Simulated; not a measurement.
# Tm2Co4, PBE: a self-consistent calculation at fixed positions

Program: an electronic-structure code (development build), plane waves with its own PAW datasets. The cell is a crystal's, with a point defect. It was generated, and needn't be a real material.

## Input

Lengths are in Å, energies in eV and positions fractional. Keys for the starting density, mixing and convergence are left out.

```yaml
crystal:
  lattice:
    - [-0.016768, 3.679085, 3.687728]
    - [3.689333, -0.014085, 3.685045]
    - [3.665607, 3.652676, 0.00964]
  atoms:
    - { symbol: Tm, position: [0.002509, 0.989537, 0.999306] }
    - { symbol: Co, position: [0.249346, 0.253006, 0.256281] }
    - { symbol: Co, position: [0.628651, 0.629522, 0.624315] }
    - { symbol: Co, position: [0.124559, 0.621404, 0.626184] }
    - { symbol: Tm, position: [0.626932, 0.620736, 0.116656] }
    - { symbol: Co, position: [0.625333, 0.117082, 0.625858] }
kpoints:
  mp_grid: { grid: [4, 4, 4], shift: [0.5, 0.0, 0.5] }
magnetization:
  spin_polarized: false
scf:
  occupations: { method: fermi_dirac }
  lower_state_search: "off"
hamiltonian:
  pseudopotentials: { kind: paw }
  xc: pbe
basis:
  ecutwfc: 420
```

## Result

- Free energy: -46324.6798 eV per cell, -7720.7800 eV per atom (its zero depends on the PAW datasets)
- Energy extrapolated to zero smearing: -46324.1025 eV per cell
- Valence electrons: 114
- k-points at the start of the run: 32
- Spin: not polarised

Electrons near each atom are the smooth valence density's integral over a sphere (radii in Å: Tm 1.40, Co 1.39). The spheres may overlap, only waves up to 11 Å⁻¹ are summed, and the values aren't ionic charges.

| Atom | Electrons |
|---|---|
| Tm 1 | 20.95 |
| Co 2 | 16.18 |
| Co 3 | 16.61 |
| Co 4 | 16.60 |
| Tm 5 | 21.34 |
| Co 6 | 16.60 |

Long-wave Fourier components of the smooth valence density, as its integral over the cell times exp(-iG·r), in electrons:

| h k l | d, Å | Re | Im |
|---|---|---|---|
| 1 0 0 | 4.267 | -4.34 | 9.06 |
| 0 1 0 | 4.263 | -4.94 | 10.4 |
| 1 1 1 | 4.241 | -2.07 | -9.87 |
| 0 0 1 | 4.226 | 1.10 | 4.04 |
| 0 1 1 | 3.686 | 1.51 | 5.67 |
| 1 1 0 | 3.682 | 2.18 | -2.61 |
| 1 0 1 | 3.673 | 2.66 | 3.96 |
| 1 -1 0 | 2.616 | 28.8 | -0.57 |
| 1 2 1 | 2.607 | 28.7 | 2.51 |
| 2 1 1 | 2.604 | 28.8 | 1.81 |
| 1 0 -1 | 2.602 | 23.2 | 0.71 |
| 0 1 -1 | 2.596 | 23.2 | 0.78 |
| 1 1 2 | 2.587 | 23.2 | -0.87 |
| 0 2 1 | 2.229 | 26.9 | 24.8 |

This state isn't known to be the ground state.
